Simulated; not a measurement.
# HgSnCu2S4, PBE: a self-consistent calculation at fixed positions

Program: an electronic-structure code (development build), plane waves with its own PAW datasets. The cell matches entry 2312276 of the Crystallography Open Database, at 1.034 times its volume per atom.

## Input

Lengths are in Å, energies in eV and positions fractional. Keys for the starting density, mixing and convergence are left out.

```yaml
crystal:
  lattice:
    - [0.0, 5.643022, 0.0]
    - [5.643022, 0.0, 0.0]
    - [2.821511, 2.821511, -5.491524]
  atoms:
    - { symbol: Hg, position: [0.0, 0.0, 0.0] }
    - { symbol: Sn, position: [0.5, 0.5, 0.0] }
    - { symbol: Cu, position: [0.25, 0.75, 0.5] }
    - { symbol: Cu, position: [0.75, 0.25, 0.5] }
    - { symbol: S, position: [0.60342, 0.60342, 0.27356] }
    - { symbol: S, position: [0.39658, 0.87698, 0.72644] }
    - { symbol: S, position: [0.12302, 0.12302, 0.27356] }
    - { symbol: S, position: [0.87698, 0.39658, 0.72644] }
kpoints:
  mp_grid: { grid: [4, 4, 4], shift: [0.0, 0.0, 0.0] }
magnetization:
  spin_polarized: false
scf:
  occupations: { method: fermi_dirac }
  lower_state_search: "off"
hamiltonian:
  pseudopotentials: { kind: paw }
  xc: pbe
basis:
  ecutwfc: 420
```

## Result

- Free energy: -36698.5948 eV per cell, -4587.3244 eV per atom (its zero depends on the PAW datasets)
- Energy extrapolated to zero smearing: -36698.5870 eV per cell
- Valence electrons: 96
- k-points at the start of the run: 13
- Spin: not polarised

Electrons near each atom are the smooth valence density's integral over a sphere (radii in Å: Hg 1.40, Sn 1.40, Cu 1.40, S 1.32). The spheres may overlap, only waves up to 11 Å⁻¹ are summed, and the values aren't ionic charges.

| Atom | Electrons |
|---|---|
| Hg 1 | 18.58 |
| Sn 2 | 12.33 |
| Cu 3 | 18.58 |
| Cu 4 | 18.58 |
| S 5 | 5.39 |
| S 6 | 5.39 |
| S 7 | 5.39 |
| S 8 | 5.39 |

Long-wave Fourier components of the smooth valence density, as its integral over the cell times exp(-iG·r), in electrons:

| h k l | d, Å | Re | Im |
|---|---|---|---|
| 0 0 1 | 5.492 | -8.98 | 0.00 |
| 0 1 0 | 5.019 | 4.84 | 0.00 |
| 0 1 1 | 5.019 | 4.84 | 0.00 |
| 1 0 0 | 5.019 | 4.84 | 0.00 |
| 1 0 1 | 5.019 | 4.84 | 0.00 |
| 1 1 1 | 3.990 | -7.43 | 0.00 |
| 1 -1 0 | 3.990 | -7.43 | 0.00 |
| 1 1 0 | 3.228 | 51.8 | -11.6 |
| 1 1 2 | 3.228 | 51.8 | 11.6 |
| 1 -1 1 | 3.228 | 51.8 | -11.6 |
| 1 -1 -1 | 3.228 | 51.8 | 11.6 |
| 0 1 2 | 3.071 | 5.11 | 0.00 |
| 0 1 -1 | 3.071 | 5.11 | 0.00 |
| 1 0 2 | 3.071 | 5.11 | 0.00 |

This state isn't known to be the ground state.
